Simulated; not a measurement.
# CdHgO2Cu, PBE: a self-consistent calculation at fixed positions

Program: an electronic-structure code (development build), plane waves with its own PAW datasets. The cell is a crystal's, with a point defect. It was generated, and needn't be a real material.

## Input

Lengths are in Å, energies in eV and positions fractional. Keys for the starting density, mixing and convergence are left out.

```yaml
crystal:
  lattice:
    - [3.080542, 1.816764, 0.002263]
    - [3.068774, -1.796538, -0.013559]
    - [0.145105, -0.026485, -6.12644]
  atoms:
    - { symbol: Cd, position: [0.990442, 0.998262, 0.005517] }
    - { symbol: Hg, position: [0.484536, 0.496111, 0.502023] }
    - { symbol: O, position: [0.321766, 0.333866, 0.202852] }
    - { symbol: O, position: [0.64375, 0.677005, 0.791467] }
    - { symbol: Cu, position: [0.682559, 0.901994, 0.308542] }
kpoints:
  mp_grid: { grid: [6, 6, 3], shift: [0.5, 0.5, 0.5] }
magnetization:
  spin_polarized: false
scf:
  occupations: { method: fermi_dirac }
  lower_state_search: "off"
hamiltonian:
  pseudopotentials: { kind: paw }
  xc: pbe
basis:
  ecutwfc: 420
```

## Result

- Free energy: -29820.5254 eV per cell, -5964.1051 eV per atom (its zero depends on the PAW datasets)
- Energy extrapolated to zero smearing: -29820.4924 eV per cell
- Valence electrons: 71
- k-points at the start of the run: 54
- Spin: not polarised

Electrons near each atom are the smooth valence density's integral over a sphere (radii in Å: Cd 1.40, Hg 1.40, O 0.95, Cu 1.40). The spheres may overlap, only waves up to 11 Å⁻¹ are summed, and the values aren't ionic charges.

| Atom | Electrons |
|---|---|
| Cd 1 | 18.74 |
| Hg 2 | 19.02 |
| O 3 | 5.87 |
| O 4 | 5.52 |
| Cu 5 | 20.58 |

Long-wave Fourier components of the smooth valence density, as its integral over the cell times exp(-iG·r), in electrons:

| h k l | d, Å | Re | Im |
|---|---|---|---|
| 0 0 1 | 6.126 | -2.96 | -16.7 |
| 1 0 0 | 3.124 | -9.90 | 12.6 |
| 0 1 0 | 3.106 | 8.75 | 8.56 |
| 1 1 0 | 3.074 | 9.10 | 9.60 |
| 0 0 2 | 3.063 | 7.75 | 8.38 |
| 0 1 1 | 2.793 | 19.6 | -13.7 |
| 1 0 1 | 2.789 | 30.4 | 1.03 |
| 1 0 -1 | 2.777 | 20.0 | -7.01 |
| 1 1 1 | 2.776 | 18.0 | 8.37 |
| 0 1 -1 | 2.748 | 18.5 | 8.43 |
| 1 1 -1 | 2.720 | -9.10 | -14.2 |
| 0 1 2 | 2.204 | -11.2 | 0.84 |
| 1 1 2 | 2.198 | 29.0 | -10.1 |
| 1 0 2 | 2.193 | -2.36 | -12.4 |

This state isn't known to be the ground state.
